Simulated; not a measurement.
# B4Fe2Ti4, PBE: a self-consistent calculation at fixed positions

Program: an electronic-structure code (development build), plane waves with its own PAW datasets. The cell is a known structure type with other elements put in, then strained and with its atoms displaced. It was generated, and needn't be a real material.

## Input

Lengths are in Å, energies in eV and positions fractional. Keys for the starting density, mixing and convergence are left out.

```yaml
crystal:
  lattice:
    - [5.434142, -0.019134, 0.030133]
    - [-0.019134, 5.451361, 0.023825]
    - [0.016745, 0.01324, 3.004635]
  atoms:
    - { symbol: B, position: [0.397271, 0.89348, 0.005178] }
    - { symbol: B, position: [0.108349, 0.393473, 0.995944] }
    - { symbol: B, position: [0.613947, 0.104798, 0.006764] }
    - { symbol: B, position: [0.886383, 0.609425, 0.997102] }
    - { symbol: Fe, position: [0.006888, 0.001889, 0.998482] }
    - { symbol: Fe, position: [0.497367, 0.49818, 0.003115] }
    - { symbol: Ti, position: [0.189372, 0.6797, 0.486568] }
    - { symbol: Ti, position: [0.320441, 0.181085, 0.510441] }
    - { symbol: Ti, position: [0.811938, 0.316912, 0.494942] }
    - { symbol: Ti, position: [0.687725, 0.81184, 0.486423] }
kpoints:
  mp_grid: { grid: [4, 4, 6], shift: [0.0, 0.5, 0.5] }
magnetization:
  spin_polarized: false
scf:
  occupations: { method: methfessel_paxton, width: 0.0379 }
  lower_state_search: "off"
hamiltonian:
  pseudopotentials: { kind: paw }
  xc: pbe
basis:
  ecutwfc: 420
```

## Result

- Free energy: -19589.1650 eV per cell, -1958.9165 eV per atom (its zero depends on the PAW datasets)
- Energy extrapolated to zero smearing: -19589.1650 eV per cell
- Valence electrons: 92
- k-points at the start of the run: 48
- Spin: not polarised

Electrons near each atom are the smooth valence density's integral over a sphere (radii in Å: B 1.15, Fe 1.40, Ti 1.40). The spheres may overlap, only waves up to 11 Å⁻¹ are summed, and the values aren't ionic charges.

| Atom | Electrons |
|---|---|
| B 1 | 3.56 |
| B 2 | 3.51 |
| B 3 | 3.56 |
| B 4 | 3.52 |
| Fe 5 | 16.61 |
| Fe 6 | 16.68 |
| Ti 7 | 11.93 |
| Ti 8 | 11.95 |
| Ti 9 | 11.95 |
| Ti 10 | 11.98 |

Long-wave Fourier components of the smooth valence density, as its integral over the cell times exp(-iG·r), in electrons:

| h k l | d, Å | Re | Im |
|---|---|---|---|
| 0 1 0 | 5.451 | -0.33 | -0.19 |
| 1 0 0 | 5.434 | -0.65 | -0.48 |
| 1 -1 0 | 3.862 | 15.5 | -0.51 |
| 1 1 0 | 3.835 | 15.5 | -0.22 |
| 0 0 1 | 3.004 | -0.66 | -1.19 |
| 0 2 0 | 2.726 | 4.73 | -0.62 |
| 2 0 0 | 2.717 | 3.71 | -0.05 |
| 1 0 1 | 2.642 | 0.95 | -0.50 |
| 0 1 1 | 2.641 | 1.51 | 0.23 |
| 0 1 -1 | 2.622 | -0.95 | -0.73 |
| 1 0 -1 | 2.617 | -0.27 | -0.83 |
| 1 -2 0 | 2.443 | 14.4 | -1.04 |
| 2 -1 0 | 2.438 | -13.0 | -0.12 |
| 1 2 0 | 2.429 | -13.8 | -1.38 |

This state isn't known to be the ground state.
